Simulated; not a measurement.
# HfLi2F6, PBE: a self-consistent calculation at fixed positions

Program: an electronic-structure code (development build), plane waves with its own PAW datasets. The cell is disordered. It was generated, and needn't be a real material.

## Input

Lengths are in Å, energies in eV and positions fractional. Keys for the starting density, mixing and convergence are left out.

```yaml
crystal:
  lattice:
    - [4.190014, -0.33204, -0.788984]
    - [-0.285788, 4.006807, -0.430363]
    - [0.201883, 1.037476, 5.923854]
  atoms:
    - { symbol: Hf, position: [0.487857, 0.018149, 0.354258] }
    - { symbol: Li, position: [0.796823, 0.586276, 0.09051] }
    - { symbol: Li, position: [0.068739, 0.003789, 0.701745] }
    - { symbol: F, position: [0.29049, 0.724837, 0.99478] }
    - { symbol: F, position: [0.887269, 0.107942, 0.001959] }
    - { symbol: F, position: [0.156856, 0.467017, 0.421081] }
    - { symbol: F, position: [0.262974, 0.304266, 0.992472] }
    - { symbol: F, position: [0.592243, 0.13155, 0.7701] }
    - { symbol: F, position: [0.816307, 0.495006, 0.70415] }
kpoints:
  mp_grid: { grid: [4, 5, 3], shift: [0.5, 0.5, 0.0] }
magnetization:
  spin_polarized: false
scf:
  occupations: { method: fermi_dirac }
  lower_state_search: "off"
hamiltonian:
  pseudopotentials: { kind: paw }
  xc: pbe
basis:
  ecutwfc: 420
```

## Result

- Free energy: -20973.3225 eV per cell, -2330.3692 eV per atom (its zero depends on the PAW datasets)
- Energy extrapolated to zero smearing: -20973.2145 eV per cell
- Valence electrons: 74
- k-points at the start of the run: 30
- Spin: not polarised

Electrons near each atom are the smooth valence density's integral over a sphere (radii in Å: Hf 1.40, Li 1.40, F 0.96). The spheres may overlap, only waves up to 11 Å⁻¹ are summed, and the values aren't ionic charges.

| Atom | Electrons |
|---|---|
| Hf 1 | 23.38 |
| Li 2 | 2.78 |
| Li 3 | 2.87 |
| F 4 | 6.66 |
| F 5 | 6.69 |
| F 6 | 6.61 |
| F 7 | 6.66 |
| F 8 | 6.67 |
| F 9 | 6.64 |

Long-wave Fourier components of the smooth valence density, as its integral over the cell times exp(-iG·r), in electrons:

| h k l | d, Å | Re | Im |
|---|---|---|---|
| 0 0 1 | 5.932 | 0.45 | -6.67 |
| 1 0 0 | 4.190 | -14.3 | -4.64 |
| 0 1 0 | 4.003 | 14.0 | -10.6 |
| 1 0 -1 | 3.705 | 19.6 | -14.1 |
| 0 1 1 | 3.389 | -1.67 | -11.6 |
| 0 1 -1 | 3.252 | -6.81 | 10.2 |
| 1 0 1 | 3.196 | 0.10 | 9.63 |
| 1 -1 0 | 3.082 | -23.5 | 1.92 |
| 0 0 2 | 2.966 | 4.13 | 17.3 |
| 1 -1 -1 | 2.918 | 7.39 | -1.93 |
| 1 1 0 | 2.738 | -17.0 | 4.42 |
| 1 0 -2 | 2.621 | 0.46 | 2.84 |
| 1 -1 1 | 2.583 | 17.1 | 13.3 |
| 1 1 -1 | 2.556 | 15.0 | -13.8 |

This state isn't known to be the ground state.
